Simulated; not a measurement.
# LuKS2, revPBE with spin-orbit coupling: a self-consistent calculation at fixed positions

Program: an electronic-structure code (development build), plane waves with its own PAW datasets. The cell is strained, with displaced atoms. It was generated, and needn't be a real material.

## Input

Lengths are in Å, energies in eV and positions fractional. Keys for the starting density, mixing and convergence are left out.

```yaml
crystal:
  lattice:
    - [3.889235, 0.028635, -0.022371]
    - [-1.919819, 3.29879, 0.013658]
    - [-1.977651, 1.095323, 7.031326]
  atoms:
    - { symbol: Lu, position: [0.517852, 0.522458, 0.497249] }
    - { symbol: K, position: [0.009705, 0.018965, 0.010166] }
    - { symbol: S, position: [0.237072, 0.76383, 0.703167] }
    - { symbol: S, position: [0.783354, 0.286959, 0.296468] }
kpoints:
  mp_grid: { grid: [5, 6, 3], shift: [0.0, 0.5, 0.0] }
magnetization:
  noncollinear: true
  spin_orbit: true
scf:
  occupations: { method: fermi_dirac, width: 0.0499 }
hamiltonian:
  pseudopotentials: { kind: paw_fr }
  xc: revpbe
basis:
  ecutwfc: 420
```

## Result

- Free energy: -18115.2913 eV per cell, -4528.8228 eV per atom (its zero depends on the PAW datasets)
- Energy extrapolated to zero smearing: -18115.2913 eV per cell
- Valence electrons: 46
- k-points at the start of the run: 45
- Spin: spinor wavefunctions, with every site's spin moment under 0.01 μB

Electrons near each atom are the smooth valence density's integral over a sphere (radii in Å: Lu 1.40, K 1.40, S 1.32). The spheres may overlap, only waves up to 11 Å⁻¹ are summed, and the values aren't ionic charges.

| Atom | Electrons |
|---|---|
| Lu 1 | 22.95 |
| K 2 | 7.92 |
| S 3 | 5.49 |
| S 4 | 5.53 |

Long-wave Fourier components of the smooth valence density, as its integral over the cell times exp(-iG·r), in electrons:

| h k l | d, Å | Re | Im |
|---|---|---|---|
| 0 0 1 | 7.019 | -18.1 | -0.88 |
| 0 0 2 | 3.510 | 18.6 | -0.10 |
| 1 0 0 | 3.328 | -11.6 | 1.64 |
| 1 -1 -1 | 3.297 | -11.2 | 0.59 |
| 0 1 0 | 3.272 | -12.8 | 1.94 |
| 1 0 -1 | 3.223 | 17.1 | -1.90 |
| 1 -1 0 | 3.167 | 17.1 | 0.25 |
| 0 1 1 | 3.162 | 17.3 | -2.28 |
| 1 0 1 | 2.830 | 25.7 | -2.44 |
| 1 -1 -2 | 2.829 | 25.5 | 1.19 |
| 0 1 -1 | 2.802 | 25.7 | -3.62 |
| 1 0 -2 | 2.646 | -9.46 | 2.50 |
| 0 1 2 | 2.606 | -8.93 | 0.21 |
| 1 -1 1 | 2.599 | -9.86 | -0.59 |

This state isn't known to be the ground state.
